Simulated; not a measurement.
# C4Pt2Rb3, a composed functional: a self-consistent calculation at fixed positions

Program: an electronic-structure code (development build), plane waves with its own PAW datasets. The cell is a crystal's, with a point defect. It was generated, and needn't be a real material.

## Input

Lengths are in Å, energies in eV and positions fractional. Keys for the starting density, mixing and convergence are left out.

```yaml
crystal:
  lattice:
    - [5.462535, 0.069333, 0.004801]
    - [-2.666552, 4.62154, 5.177599]
    - [2.675895, -4.64846, 5.206357]
  atoms:
    - { symbol: C, position: [0.994827, 0.163726, 0.193123] }
    - { symbol: C, position: [0.001408, 0.686623, 0.69512] }
    - { symbol: C, position: [0.979064, 0.304737, 0.319824] }
    - { symbol: C, position: [0.994361, 0.813171, 0.795738] }
    - { symbol: Pt, position: [0.966227, 0.026214, 0.013931] }
    - { symbol: Pt, position: [0.037787, 0.520748, 0.493149] }
    - { symbol: Rb, position: [0.30731, 0.973036, 0.330265] }
    - { symbol: Rb, position: [0.328125, 0.457274, 0.792861] }
    - { symbol: Rb, position: [0.628729, 0.041707, 0.705829] }
kpoints:
  mp_grid: { grid: [4, 3, 3], shift: [0.0, 0.0, 0.5] }
magnetization:
  spin_polarized: false
scf:
  occupations: { method: gaussian, width: 0.0139 }
  lower_state_search: "off"
hamiltonian:
  pseudopotentials: { kind: paw }
  xc: { exchange: { rpw86: 0.55, pbe: 0.45 }, correlation: pbe }
basis:
  ecutwfc: 420
```

## Result

- Free energy: -36003.0448 eV per cell, -4000.3383 eV per atom (its zero depends on the PAW datasets)
- Energy extrapolated to zero smearing: -36003.0440 eV per cell
- Valence electrons: 79
- k-points at the start of the run: 19
- Spin: not polarised

Electrons near each atom are the smooth valence density's integral over a sphere (radii in Å: C 1.06, Pt 1.40, Rb 1.40). The spheres may overlap, only waves up to 11 Å⁻¹ are summed, and the values aren't ionic charges.

| Atom | Electrons |
|---|---|
| C 1 | 4.56 |
| C 2 | 4.58 |
| C 3 | 3.94 |
| C 4 | 4.38 |
| Pt 5 | 17.46 |
| Pt 6 | 17.17 |
| Rb 7 | 7.47 |
| Rb 8 | 7.46 |
| Rb 9 | 7.46 |

Long-wave Fourier components of the smooth valence density, as its integral over the cell times exp(-iG·r), in electrons:

| h k l | d, Å | Re | Im |
|---|---|---|---|
| 0 0 1 | 6.961 | -4.19 | 5.89 |
| 0 1 0 | 6.925 | 7.79 | -3.00 |
| 0 1 1 | 5.192 | 17.8 | -11.7 |
| 1 0 1 | 4.837 | -2.54 | -0.06 |
| 1 -1 0 | 4.830 | -5.01 | 9.09 |
| 1 0 0 | 4.767 | 32.1 | -6.59 |
| 0 1 -1 | 4.668 | 31.4 | 1.90 |
| 1 -1 1 | 4.662 | 33.2 | 7.75 |
| 1 -1 -1 | 3.513 | 28.9 | 4.64 |
| 1 1 1 | 3.510 | 4.24 | -3.13 |
| 0 0 2 | 3.481 | 5.06 | 2.99 |
| 1 0 2 | 3.476 | 29.9 | 0.49 |
| 0 2 0 | 3.462 | 29.4 | -6.12 |
| 1 -2 0 | 3.462 | 3.59 | 1.97 |

This state isn't known to be the ground state.
